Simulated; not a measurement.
# Ge4Cu2Fe4, a composed functional +U: a self-consistent calculation at fixed positions

Program: an electronic-structure code (development build), plane waves with its own PAW datasets. The cell is disordered. It was generated, and needn't be a real material.

## Input

Lengths are in Å, energies in eV and positions fractional. Keys for the starting density, mixing and convergence are left out.

```yaml
crystal:
  lattice:
    - [5.154271, -0.70277, 0.176544]
    - [-0.243138, 5.626238, -0.147798]
    - [-0.463379, -0.070398, 4.837751]
  atoms:
    - { symbol: Ge, position: [0.898207, 0.465325, 0.145569] }
    - { symbol: Ge, position: [0.348271, 0.946003, 0.119689] }
    - { symbol: Cu, position: [0.423326, 0.650556, 0.444007] }
    - { symbol: Cu, position: [0.668034, 0.134297, 0.857186] }
    - { symbol: Fe, position: [0.512445, 0.600082, 0.947201] }
    - { symbol: Fe, position: [0.911431, 0.871876, 0.103167] }
    - { symbol: Fe, position: [0.719955, 0.138823, 0.38478] }
    - { symbol: Fe, position: [0.113745, 0.336942, 0.766777] }
    - { symbol: Ge, position: [0.869864, 0.635268, 0.587794] }
    - { symbol: Ge, position: [0.219592, 0.959427, 0.64008] }
kpoints:
  mp_grid: { grid: [4, 3, 4], shift: [0.5, 0.5, 0.5] }
magnetization:
  spin_polarized: false
scf:
  occupations: { method: fermi_dirac }
  lower_state_search: "off"
hamiltonian:
  pseudopotentials: { kind: paw }
  xc:
    exchange: { pbe: { weight: 1.0, kappa: 1.18, mu: 0.164 } }
    correlation: { pbe: { weight: 1.0, beta: 0.0301 } }
  hubbard:
    projectors: all-electron-ortho-atomic
    sites:
      - { species: Cu, l: d, u_eff: 1.43 }
      - { species: Fe, l: d, u_eff: 4.94 }
basis:
  ecutwfc: 420
```

## Result

- Free energy: -48216.8575 eV per cell, -4821.6857 eV per atom (its zero depends on the PAW datasets)
- Energy extrapolated to zero smearing: -48216.7755 eV per cell
- Valence electrons: 158
- k-points at the start of the run: 24
- Spin: not polarised

Electrons near each atom are the smooth valence density's integral over a sphere (radii in Å: Ge 1.40, Cu 1.40, Fe 1.40). The spheres may overlap, only waves up to 11 Å⁻¹ are summed, and the values aren't ionic charges.

| Atom | Electrons |
|---|---|
| Ge 1 | 13.48 |
| Ge 2 | 13.58 |
| Cu 3 | 18.76 |
| Cu 4 | 19.00 |
| Fe 5 | 15.89 |
| Fe 6 | 16.07 |
| Fe 7 | 15.91 |
| Fe 8 | 15.85 |
| Ge 9 | 13.29 |
| Ge 10 | 13.32 |

Eigenvalues of the Hubbard occupation matrices (for one spin):

- Cu 3 3d: 0.96 0.97 0.98 0.98 0.99
- Cu 4 3d: 0.96 0.96 0.97 0.98 0.99
- Fe 5 3d: 0.15 0.76 0.79 0.90 0.93
- Fe 6 3d: 0.26 0.58 0.88 0.90 0.93
- Fe 7 3d: 0.14 0.72 0.81 0.92 0.95
- Fe 8 3d: 0.13 0.76 0.81 0.89 0.94

Long-wave Fourier components of the smooth valence density, as its integral over the cell times exp(-iG·r), in electrons:

| h k l | d, Å | Re | Im |
|---|---|---|---|
| 0 1 0 | 5.537 | 4.85 | 10.4 |
| 1 0 0 | 5.110 | -4.49 | 14.5 |
| 0 0 1 | 4.846 | 8.24 | 6.02 |
| 1 -1 0 | 4.148 | -17.9 | 9.43 |
| 0 1 -1 | 3.736 | -9.30 | -2.59 |
| 1 0 -1 | 3.639 | -9.18 | 6.95 |
| 0 1 1 | 3.563 | 21.3 | -9.69 |
| 1 1 0 | 3.456 | 11.2 | -9.48 |
| 1 0 1 | 3.405 | 10.7 | 10.9 |
| 1 -1 -1 | 3.180 | 6.89 | -9.33 |
| 1 -1 1 | 3.124 | 0.32 | 2.33 |
| 1 1 -1 | 2.919 | -5.84 | 13.7 |
| 0 2 0 | 2.768 | 12.2 | -22.9 |
| 1 1 1 | 2.720 | -5.79 | -5.89 |

A later search on this cell and these settings reached a lower state, so the state above isn't the ground state.
